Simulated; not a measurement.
# Rh4Tb2, PBE: a self-consistent calculation at fixed positions

Program: an electronic-structure code (development build), plane waves with its own PAW datasets. The cell is disordered. It was generated, and needn't be a real material.

## Input

Lengths are in Å, energies in eV and positions fractional. Keys for the starting density, mixing and convergence are left out.

```yaml
crystal:
  lattice:
    - [4.229207, 0.368349, -0.303662]
    - [-0.368785, 5.336455, 0.828993]
    - [-0.236117, -0.808464, 4.619471]
  atoms:
    - { symbol: Rh, position: [0.50309, 0.881629, 0.021136] }
    - { symbol: Rh, position: [0.464238, 0.467834, 0.809854] }
    - { symbol: Rh, position: [0.754722, 0.426339, 0.399178] }
    - { symbol: Rh, position: [0.992277, 0.679921, 0.951312] }
    - { symbol: Tb, position: [0.186003, 0.875072, 0.479971] }
    - { symbol: Tb, position: [0.989479, 0.184175, 0.960559] }
kpoints:
  mp_grid: { grid: [4, 4, 4], shift: [0.5, 0.0, 0.0] }
magnetization:
  spin_polarized: false
scf:
  occupations: { method: fermi_dirac }
  lower_state_search: "off"
hamiltonian:
  pseudopotentials: { kind: paw }
  xc: pbe
basis:
  ecutwfc: 420
```

## Result

- Free energy: -45488.4162 eV per cell, -7581.4027 eV per atom (its zero depends on the PAW datasets)
- Energy extrapolated to zero smearing: -45487.6855 eV per cell
- Valence electrons: 106
- k-points at the start of the run: 32
- Spin: not polarised

Electrons near each atom are the smooth valence density's integral over a sphere (radii in Å: Rh 1.40, Tb 1.40). The spheres may overlap, only waves up to 11 Å⁻¹ are summed, and the values aren't ionic charges.

| Atom | Electrons |
|---|---|
| Rh 1 | 16.72 |
| Rh 2 | 16.60 |
| Rh 3 | 16.18 |
| Rh 4 | 16.84 |
| Tb 5 | 17.17 |
| Tb 6 | 17.36 |

Long-wave Fourier components of the smooth valence density, as its integral over the cell times exp(-iG·r), in electrons:

| h k l | d, Å | Re | Im |
|---|---|---|---|
| 0 1 0 | 5.412 | -5.23 | 10.3 |
| 0 0 1 | 4.652 | 20.6 | 8.81 |
| 1 0 0 | 4.217 | 7.42 | -1.06 |
| 0 1 -1 | 3.554 | 3.36 | 8.45 |
| 0 1 1 | 3.502 | 5.17 | -5.89 |
| 1 0 -1 | 3.358 | -5.14 | 5.95 |
| 1 1 0 | 3.334 | 18.8 | -19.0 |
| 1 -1 0 | 3.319 | -7.19 | -12.5 |
| 1 0 1 | 2.934 | 8.98 | -0.42 |
| 1 1 -1 | 2.872 | -6.40 | -0.14 |
| 1 -1 -1 | 2.835 | 10.0 | 12.1 |
| 0 2 0 | 2.706 | 2.15 | 16.7 |
| 1 -1 1 | 2.586 | -1.02 | 36.0 |
| 1 1 1 | 2.572 | -25.8 | 9.95 |

This state isn't known to be the ground state.
